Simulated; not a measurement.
# Ca2V2Bi4, PBE: a self-consistent calculation at fixed positions

Program: an electronic-structure code (development build), plane waves with its own PAW datasets. The cell is a known structure type with other elements put in, at an estimated volume. It was generated, and needn't be a real material.

## Input

Lengths are in Å, energies in eV and positions fractional. Keys for the starting density, mixing and convergence are left out.

```yaml
crystal:
  lattice:
    - [4.51126, 0.0, 0.0]
    - [0.0, 4.51126, 0.0]
    - [0.0, 0.0, 11.107726]
  atoms:
    - { symbol: Ca, position: [0.0, 0.5, 0.724], spin: 0.0 }
    - { symbol: Ca, position: [0.5, 0.0, 0.276], spin: 0.0 }
    - { symbol: V, position: [0.0, 0.0, 0.0], spin: 2.0 }
    - { symbol: V, position: [0.5, 0.5, 0.0], spin: -2.0 }
    - { symbol: Bi, position: [0.0, 0.0, 0.5], spin: 0.0 }
    - { symbol: Bi, position: [0.5, 0.5, 0.5], spin: 0.0 }
    - { symbol: Bi, position: [0.0, 0.5, 0.1615], spin: 0.0 }
    - { symbol: Bi, position: [0.5, 0.0, 0.8385], spin: 0.0 }
kpoints:
  mp_grid: { grid: [4, 4, 2], shift: [0.0, 0.0, 0.0] }
magnetization:
  spin_polarized: true
  magnetic_field: -59.72
scf:
  occupations: { method: fermi_dirac }
hamiltonian:
  pseudopotentials: { kind: paw }
  xc: pbe
basis:
  ecutwfc: 420
```

## Result

- Free energy: -59046.3742 eV per cell, -7380.7968 eV per atom (its zero depends on the PAW datasets)
- Energy extrapolated to zero smearing: -59046.2689 eV per cell
- Valence electrons: 106
- k-points at the start of the run: 12
- Spin: collinear
- Total spin moment of the cell: about 0.0 μB

Electrons near each atom are the smooth valence density's integral over a sphere (radii in Å: Ca 1.40, V 1.40, Bi 1.40). The spheres may overlap, only waves up to 11 Å⁻¹ are summed, and the values aren't ionic charges. The spin moments are the program's own, from other spheres that don't overlap.

| Atom | Electrons | Spin moment, μB |
|---|---|---|
| Ca 1 | 8.40 | 0.00 |
| Ca 2 | 8.40 | 0.00 |
| V 3 | 11.84 | 2.11 |
| V 4 | 11.84 | -2.12 |
| Bi 5 | 12.90 | 0.00 |
| Bi 6 | 12.90 | -0.01 |
| Bi 7 | 13.00 | 0.00 |
| Bi 8 | 13.00 | 0.00 |

Long-wave Fourier components of the smooth valence density, as its integral over the cell times exp(-iG·r), in electrons:

| h k l | d, Å | Re | Im |
|---|---|---|---|
| 0 0 1 | 11.108 | 8.51 | 0.00 |
| 0 0 2 | 5.554 | 20.7 | 0.00 |
| 0 1 1 | 4.180 | 0.00 | 4.07 |
| 0 1 -1 | 4.180 | 0.00 | -4.07 |
| 1 0 1 | 4.180 | 0.00 | -4.07 |
| 1 0 -1 | 4.180 | 0.00 | 4.07 |
| 0 0 3 | 3.703 | -13.1 | 0.00 |
| 0 1 2 | 3.502 | 0.00 | 20.5 |
| 0 1 -2 | 3.502 | 0.00 | -20.5 |
| 1 0 2 | 3.502 | 0.00 | -20.5 |
| 1 0 -2 | 3.502 | 0.00 | 20.5 |
| 1 1 0 | 3.190 | 5.62 | 0.00 |
| 1 -1 0 | 3.190 | 5.62 | 0.00 |
| 1 1 1 | 3.066 | -6.02 | 0.00 |

This state isn't known to be the ground state.
